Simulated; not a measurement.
# Ba2Au4S4, r2SCAN: a self-consistent calculation at fixed positions

Program: an electronic-structure code (development build), plane waves with its own PAW datasets. The cell is strained, with displaced atoms. It was generated, and needn't be a real material.

## Input

Lengths are in Å, energies in eV and positions fractional. Keys for the starting density, mixing and convergence are left out.

```yaml
crystal:
  lattice:
    - [0.012965, 6.124309, 0.140894]
    - [6.095362, 0.012965, 0.08965]
    - [2.964459, 2.927658, -6.297314]
  atoms:
    - { symbol: Ba, position: [0.353508, 0.616582, 0.770395] }
    - { symbol: Ba, position: [0.652381, 0.36701, 0.248329] }
    - { symbol: Au, position: [0.977014, 0.468178, 0.518553] }
    - { symbol: Au, position: [0.482075, 0.996166, 0.011632] }
    - { symbol: Au, position: [0.986195, 0.982552, 0.511212] }
    - { symbol: Au, position: [0.030612, 0.011816, 0.980214] }
    - { symbol: S, position: [0.123117, 0.352584, 0.244199] }
    - { symbol: S, position: [0.38265, 0.140657, 0.726948] }
    - { symbol: S, position: [0.845001, 0.595418, 0.790956] }
    - { symbol: S, position: [0.632941, 0.851772, 0.258861] }
kpoints:
  mp_grid: { grid: [3, 3, 3], shift: [0.0, 0.0, 0.5] }
magnetization:
  spin_polarized: false
scf:
  occupations: { method: fermi_dirac }
  lower_state_search: "off"
hamiltonian:
  pseudopotentials: { kind: paw }
  xc: r2scan
basis:
  ecutwfc: 500
```

## Result

- Free energy: -68216.1322 eV per cell, -6821.6132 eV per atom (its zero depends on the PAW datasets)
- Energy extrapolated to zero smearing: -68216.1322 eV per cell
- Valence electrons: 120
- k-points at the start of the run: 14
- Spin: not polarised

Electrons near each atom are the smooth valence density's integral over a sphere (radii in Å: Ba 1.40, Au 1.40, S 1.32). The spheres may overlap, only waves up to 11 Å⁻¹ are summed, and the values aren't ionic charges.

| Atom | Electrons |
|---|---|
| Ba 1 | 7.39 |
| Ba 2 | 7.42 |
| Au 3 | 17.96 |
| Au 4 | 18.03 |
| Au 5 | 17.96 |
| Au 6 | 18.02 |
| S 7 | 5.62 |
| S 8 | 5.71 |
| S 9 | 5.54 |
| S 10 | 5.53 |

Long-wave Fourier components of the smooth valence density, as its integral over the cell times exp(-iG·r), in electrons:

| h k l | d, Å | Re | Im |
|---|---|---|---|
| 0 0 1 | 6.406 | 1.49 | 3.72 |
| 1 0 0 | 5.621 | 23.5 | -0.05 |
| 0 1 0 | 5.565 | 22.1 | -3.76 |
| 0 1 1 | 5.443 | 21.5 | 0.89 |
| 1 0 1 | 5.428 | -21.0 | -3.22 |
| 1 1 1 | 4.325 | -1.83 | -1.61 |
| 1 -1 0 | 4.311 | -0.21 | -2.59 |
| 1 1 0 | 3.674 | -4.21 | -8.74 |
| 1 -1 -1 | 3.595 | -4.74 | -4.85 |
| 1 0 -1 | 3.578 | -32.8 | -10.9 |
| 1 -1 1 | 3.558 | 4.11 | -1.34 |
| 0 1 -1 | 3.545 | 29.6 | 2.21 |
| 1 1 2 | 3.501 | 4.28 | 0.58 |
| 0 1 2 | 3.451 | 29.2 | -0.38 |

This state isn't known to be the ground state.
